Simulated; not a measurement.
# Ca2H2N4, PBE: a self-consistent calculation at fixed positions

Program: an electronic-structure code (development build), plane waves with its own PAW datasets. The cell is a known structure type with other elements put in, at an estimated volume. It was generated, and needn't be a real material.

## Input

Lengths are in Å, energies in eV and positions fractional. Keys for the starting density, mixing and convergence are left out.

```yaml
crystal:
  lattice:
    - [3.77383, 0.0, 0.0]
    - [0.0, 3.464369, 0.0]
    - [0.0, 0.0, 7.231296]
  atoms:
    - { symbol: Ca, position: [0.086, 0.0, 0.849] }
    - { symbol: Ca, position: [0.586, 0.5, 0.151] }
    - { symbol: H, position: [0.082, 0.0, 0.41] }
    - { symbol: H, position: [0.582, 0.5, 0.59] }
    - { symbol: "N", position: [0.5884, 0.0, 0.4726] }
    - { symbol: "N", position: [0.0884, 0.5, 0.5274] }
    - { symbol: "N", position: [0.1197, 0.0, 0.1627] }
    - { symbol: "N", position: [0.6197, 0.5, 0.8373] }
kpoints:
  mp_grid: { grid: [5, 5, 3], shift: [0.0, 0.0, 0.5] }
magnetization:
  spin_polarized: false
scf:
  occupations: { method: cold, width: 0.1912 }
  lower_state_search: "off"
hamiltonian:
  pseudopotentials: { kind: paw }
  xc: pbe
basis:
  ecutwfc: 420
```

## Result

- Free energy: -5192.0210 eV per cell, -649.0026 eV per atom (its zero depends on the PAW datasets)
- Energy extrapolated to zero smearing: -5192.0150 eV per cell
- Valence electrons: 42
- k-points at the start of the run: 18
- Spin: not polarised

Electrons near each atom are the smooth valence density's integral over a sphere (radii in Å: Ca 1.40, H 0.66, N 1.02). The spheres may overlap, only waves up to 11 Å⁻¹ are summed, and the values aren't ionic charges.

| Atom | Electrons |
|---|---|
| Ca 1 | 8.60 |
| Ca 2 | 8.60 |
| H 3 | 0.41 |
| H 4 | 0.41 |
| N 5 | 4.22 |
| N 6 | 4.22 |
| N 7 | 4.55 |
| N 8 | 4.55 |

Long-wave Fourier components of the smooth valence density, as its integral over the cell times exp(-iG·r), in electrons:

| h k l | d, Å | Re | Im |
|---|---|---|---|
| 0 0 1 | 7.231 | 4.51 | 0.00 |
| 0 0 2 | 3.616 | -0.23 | 0.00 |
| 1 0 1 | 3.346 | 1.13 | 4.41 |
| 1 0 -1 | 3.346 | -1.13 | -4.41 |
| 0 1 1 | 3.124 | 0.00 | 1.72 |
| 0 1 -1 | 3.124 | 0.00 | -1.72 |
| 1 0 2 | 2.611 | 0.56 | 3.29 |
| 1 0 -2 | 2.611 | -0.56 | -3.29 |
| 1 1 0 | 2.552 | 8.56 | -6.44 |
| 1 -1 0 | 2.552 | 8.56 | -6.44 |
| 0 1 2 | 2.502 | 0.00 | 6.58 |
| 0 1 -2 | 2.502 | 0.00 | -6.58 |
| 0 0 3 | 2.410 | -18.5 | 0.00 |
| 1 1 1 | 2.407 | 10.3 | -7.01 |

This state isn't known to be the ground state.
